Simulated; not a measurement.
# SrGaHSi, PBE: a self-consistent calculation at fixed positions

Program: an electronic-structure code (development build), plane waves with its own PAW datasets. The cell matches entry 4124020 of the Crystallography Open Database, at 0.995 times its volume per atom.

## Input

Lengths are in Å, energies in eV and positions fractional. Keys for the starting density, mixing and convergence are left out.

```yaml
crystal:
  lattice:
    - [2.090289, 3.620485, 0.0]
    - [-2.090289, 3.620485, 0.0]
    - [0.0, 0.0, 4.993514]
  atoms:
    - { symbol: Sr, position: [0.0, 0.0, 0.0] }
    - { symbol: Ga, position: [0.6667, 0.6666, 0.5494] }
    - { symbol: H, position: [0.6667, 0.6666, 0.9031] }
    - { symbol: Si, position: [0.3333, 0.3334, 0.4444] }
kpoints:
  mp_grid: { grid: [5, 5, 4], shift: [0.0, 0.0, 0.0] }
magnetization:
  spin_polarized: false
scf:
  occupations: { method: fermi_dirac }
  lower_state_search: "off"
hamiltonian:
  pseudopotentials: { kind: paw }
  xc: pbe
basis:
  ecutwfc: 420
```

## Result

- Free energy: -7980.5531 eV per cell, -1995.1383 eV per atom (its zero depends on the PAW datasets)
- Energy extrapolated to zero smearing: -7980.5517 eV per cell
- Valence electrons: 28
- k-points at the start of the run: 33
- Spin: not polarised

Electrons near each atom are the smooth valence density's integral over a sphere (radii in Å: Sr 1.40, Ga 1.40, H 0.66, Si 1.40). The spheres may overlap, only waves up to 11 Å⁻¹ are summed, and the values aren't ionic charges.

| Atom | Electrons |
|---|---|
| Sr 1 | 8.04 |
| Ga 2 | 12.27 |
| H 3 | 0.68 |
| Si 4 | 3.34 |

Long-wave Fourier components of the smooth valence density, as its integral over the cell times exp(-iG·r), in electrons:

| h k l | d, Å | Re | Im |
|---|---|---|---|
| 0 0 1 | 4.994 | -5.16 | 3.01 |
| 0 1 0 | 3.620 | -0.69 | 7.80 |
| 1 0 0 | 3.620 | -0.68 | 7.81 |
| 1 1 0 | 3.620 | -0.68 | -7.81 |
| 0 1 1 | 2.931 | 5.89 | -7.45 |
| 0 1 -1 | 2.931 | 12.0 | -4.68 |
| 1 0 1 | 2.931 | 5.88 | -7.45 |
| 1 0 -1 | 2.931 | 12.0 | -4.69 |
| 1 1 1 | 2.931 | 12.0 | 4.69 |
| 1 1 -1 | 2.931 | 5.88 | 7.45 |
| 0 0 2 | 2.497 | 10.8 | -3.85 |
| 1 2 0 | 2.090 | 10.3 | 0.00 |
| 1 -1 0 | 2.090 | 10.3 | 0.00 |
| 2 1 0 | 2.090 | 10.3 | 0.00 |

This state isn't known to be the ground state.
